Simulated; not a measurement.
# PdBr6Sc2, PBE: a self-consistent calculation at fixed positions

Program: an electronic-structure code (development build), plane waves with its own PAW datasets. The cell is a known structure type with other elements put in, at an estimated volume. It was generated, and needn't be a real material.

## Input

Lengths are in Å, energies in eV and positions fractional. Keys for the starting density, mixing and convergence are left out.

```yaml
crystal:
  lattice:
    - [0.0, 5.01243, 5.01243]
    - [5.01243, 0.0, 5.01243]
    - [5.01243, 5.01243, 0.0]
  atoms:
    - { symbol: Pd, position: [0.0, 0.0, 0.0] }
    - { symbol: Br, position: [0.761, 0.239, 0.239] }
    - { symbol: Br, position: [0.239, 0.761, 0.239] }
    - { symbol: Br, position: [0.239, 0.761, 0.761] }
    - { symbol: Br, position: [0.761, 0.239, 0.761] }
    - { symbol: Br, position: [0.239, 0.239, 0.761] }
    - { symbol: Br, position: [0.761, 0.761, 0.239] }
    - { symbol: Sc, position: [0.25, 0.25, 0.25] }
    - { symbol: Sc, position: [0.75, 0.75, 0.75] }
kpoints:
  mp_grid: { grid: [3, 3, 3], shift: [0.0, 0.0, 0.0] }
magnetization:
  spin_polarized: false
scf:
  occupations: { method: methfessel_paxton, width: 0.1312 }
  lower_state_search: "off"
hamiltonian:
  pseudopotentials: { kind: paw }
  xc: pbe
basis:
  ecutwfc: 420
```

## Result

- Free energy: -27945.7931 eV per cell, -3105.0881 eV per atom (its zero depends on the PAW datasets)
- Energy extrapolated to zero smearing: -27945.7790 eV per cell
- Valence electrons: 82
- k-points at the start of the run: 4
- Spin: not polarised

Electrons near each atom are the smooth valence density's integral over a sphere (radii in Å: Pd 1.40, Br 1.40, Sc 1.40). The spheres may overlap, only waves up to 11 Å⁻¹ are summed, and the values aren't ionic charges.

| Atom | Electrons |
|---|---|
| Pd 1 | 17.80 |
| Br 2 | 6.13 |
| Br 3 | 6.13 |
| Br 4 | 6.13 |
| Br 5 | 6.13 |
| Br 6 | 6.13 |
| Br 7 | 6.13 |
| Sc 8 | 9.11 |
| Sc 9 | 9.11 |

Long-wave Fourier components of the smooth valence density, as its integral over the cell times exp(-iG·r), in electrons:

| h k l | d, Å | Re | Im |
|---|---|---|---|
| 0 1 0 | 5.788 | 18.0 | 0.00 |
| 1 0 0 | 5.788 | 18.0 | 0.00 |
| 1 1 1 | 5.788 | 18.0 | 0.00 |
| 0 0 1 | 5.788 | 18.0 | 0.00 |
| 0 1 1 | 5.012 | 8.69 | 0.00 |
| 1 0 1 | 5.012 | 8.69 | 0.00 |
| 1 1 0 | 5.012 | 8.69 | 0.00 |
| 1 -1 0 | 3.544 | 19.7 | 0.00 |
| 0 1 -1 | 3.544 | 19.7 | 0.00 |
| 1 0 -1 | 3.544 | 19.7 | 0.00 |
| 1 2 1 | 3.544 | 19.7 | 0.00 |
| 2 1 1 | 3.544 | 19.7 | 0.00 |
| 1 1 2 | 3.544 | 19.7 | 0.00 |
| 0 2 1 | 3.023 | 11.3 | 0.00 |

This state isn't known to be the ground state.
